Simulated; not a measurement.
# O2ScTl, a composed functional: a self-consistent calculation at fixed positions

Program: an electronic-structure code (development build), plane waves with its own PAW datasets. The cell is a known structure type with other elements put in, at an estimated volume. It was generated, and needn't be a real material.

## Input

Lengths are in Å, energies in eV and positions fractional. Keys for the starting density, mixing and convergence are left out.

```yaml
crystal:
  lattice:
    - [1.678694, 2.907578, 0.0]
    - [-1.678694, 2.907578, 0.0]
    - [0.0, -1.938385, 5.512129]
  atoms:
    - { symbol: O, position: [0.25, 0.25, 0.75] }
    - { symbol: O, position: [0.75, 0.75, 0.25] }
    - { symbol: Sc, position: [0.5, 0.5, 0.5] }
    - { symbol: Tl, position: [0.0, 0.0, 0.0] }
kpoints:
  mp_grid: { grid: [6, 6, 3], shift: [0.5, 0.5, 0.0] }
magnetization:
  spin_polarized: false
scf:
  occupations: { method: cold, width: 0.0223 }
  lower_state_search: "off"
hamiltonian:
  pseudopotentials: { kind: paw }
  xc: { exchange: { slater: 0.51, rpbe: 0.49 }, correlation: pbe }
basis:
  ecutwfc: 420
```

## Result

- Free energy: -14470.6487 eV per cell, -3617.6622 eV per atom (its zero depends on the PAW datasets)
- Energy extrapolated to zero smearing: -14470.6486 eV per cell
- Valence electrons: 36
- k-points at the start of the run: 33
- Spin: not polarised

Electrons near each atom are the smooth valence density's integral over a sphere (radii in Å: O 0.95, Sc 1.40, Tl 1.40). The spheres may overlap, only waves up to 11 Å⁻¹ are summed, and the values aren't ionic charges.

| Atom | Electrons |
|---|---|
| O 1 | 5.58 |
| O 2 | 5.58 |
| Sc 3 | 9.50 |
| Tl 4 | 11.46 |

Long-wave Fourier components of the smooth valence density, as its integral over the cell times exp(-iG·r), in electrons:

| h k l | d, Å | Re | Im |
|---|---|---|---|
| 0 0 1 | 5.512 | 1.58 | 0.00 |
| 1 0 0 | 2.864 | 0.59 | 0.00 |
| 0 1 0 | 2.864 | 0.59 | 0.00 |
| 1 1 -1 | 2.864 | 0.59 | 0.00 |
| 0 0 2 | 2.756 | 3.81 | 0.00 |
| 1 0 -1 | 2.743 | 3.69 | 0.00 |
| 0 1 -1 | 2.743 | 3.69 | 0.00 |
| 1 1 0 | 2.743 | 3.69 | 0.00 |
| 1 0 1 | 2.378 | 17.6 | 0.00 |
| 0 1 1 | 2.378 | 17.6 | 0.00 |
| 1 1 -2 | 2.378 | 17.6 | 0.00 |
| 1 0 -2 | 2.184 | -0.05 | 0.00 |
| 1 1 1 | 2.184 | -0.05 | 0.00 |
| 0 1 -2 | 2.184 | -0.05 | 0.00 |

This state isn't known to be the ground state.
